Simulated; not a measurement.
# FeV, PBE0: a self-consistent calculation at fixed positions

Program: an electronic-structure code (development build), plane waves with its own PAW datasets. The cell is a crystal's, with a point defect. It was generated, and needn't be a real material.

## Input

Lengths are in Å, energies in eV and positions fractional. Keys for the starting density, mixing and convergence are left out.

```yaml
crystal:
  lattice:
    - [2.947759, -0.043989, 0.039917]
    - [-0.043989, 2.924857, -0.02309]
    - [0.039917, -0.02309, 3.043155]
  atoms:
    - { symbol: Fe, position: [0.500099, 0.498883, 0.500936], spin: 4.0 }
    - { symbol: V, position: [0.995717, 0.993516, 0.002534], spin: 2.0 }
kpoints:
  mp_grid: { grid: [6, 6, 6], shift: [0, 0, 0] }
magnetization:
  spin_polarized: true
scf:
  occupations: { method: fermi_dirac, width: 0.0139 }
hamiltonian:
  pseudopotentials: { kind: paw }
  xc: pbe0
basis:
  ecutwfc: 420
```

## Result

- Free energy: -7390.6411 eV per cell, -3695.3205 eV per atom (its zero depends on the PAW datasets)
- Energy extrapolated to zero smearing: -7390.6411 eV per cell
- Valence electrons: 29
- k-points at the start of the run: 112
- Spin: collinear
- Total spin moment of the cell: about 0.9 μB

Electrons near each atom are the smooth valence density's integral over a sphere (radii in Å: Fe 1.40, V 1.40). The spheres may overlap, only waves up to 11 Å⁻¹ are summed, and the values aren't ionic charges. The spin moments are the program's own, from other spheres that don't overlap.

| Atom | Electrons | Spin moment, μB |
|---|---|---|
| Fe 1 | 15.79 | 3.28 |
| V 2 | 12.43 | -1.86 |

Long-wave Fourier components of the smooth valence density, as the integral over the cell of the density times exp(-iG·r), in electrons:

| h k l | d, Å | Re | Im |
|---|---|---|---|
| 0 0 1 | 3.042 | -3.05 | -0.07 |
| 1 0 0 | 2.946 | -3.05 | 0.23 |
| 0 1 0 | 2.924 | -3.05 | 0.26 |
| 1 0 1 | 2.145 | 15.0 | 0.01 |
| 0 1 -1 | 2.124 | 14.8 | 0.46 |
| 1 -1 0 | 2.107 | 14.7 | -0.15 |
| 0 1 1 | 2.092 | 14.6 | 0.16 |
| 1 0 -1 | 2.089 | 14.6 | 0.30 |
| 1 1 0 | 2.045 | 14.3 | 0.45 |
| 1 -1 1 | 1.756 | -2.43 | -0.05 |
| 1 -1 -1 | 1.708 | -2.37 | 0.02 |
| 1 1 1 | 1.703 | -2.37 | 0.23 |
| 1 1 -1 | 1.691 | -2.36 | 0.29 |
| 0 0 2 | 1.521 | 9.81 | -0.19 |

This state isn't known to be the ground state.
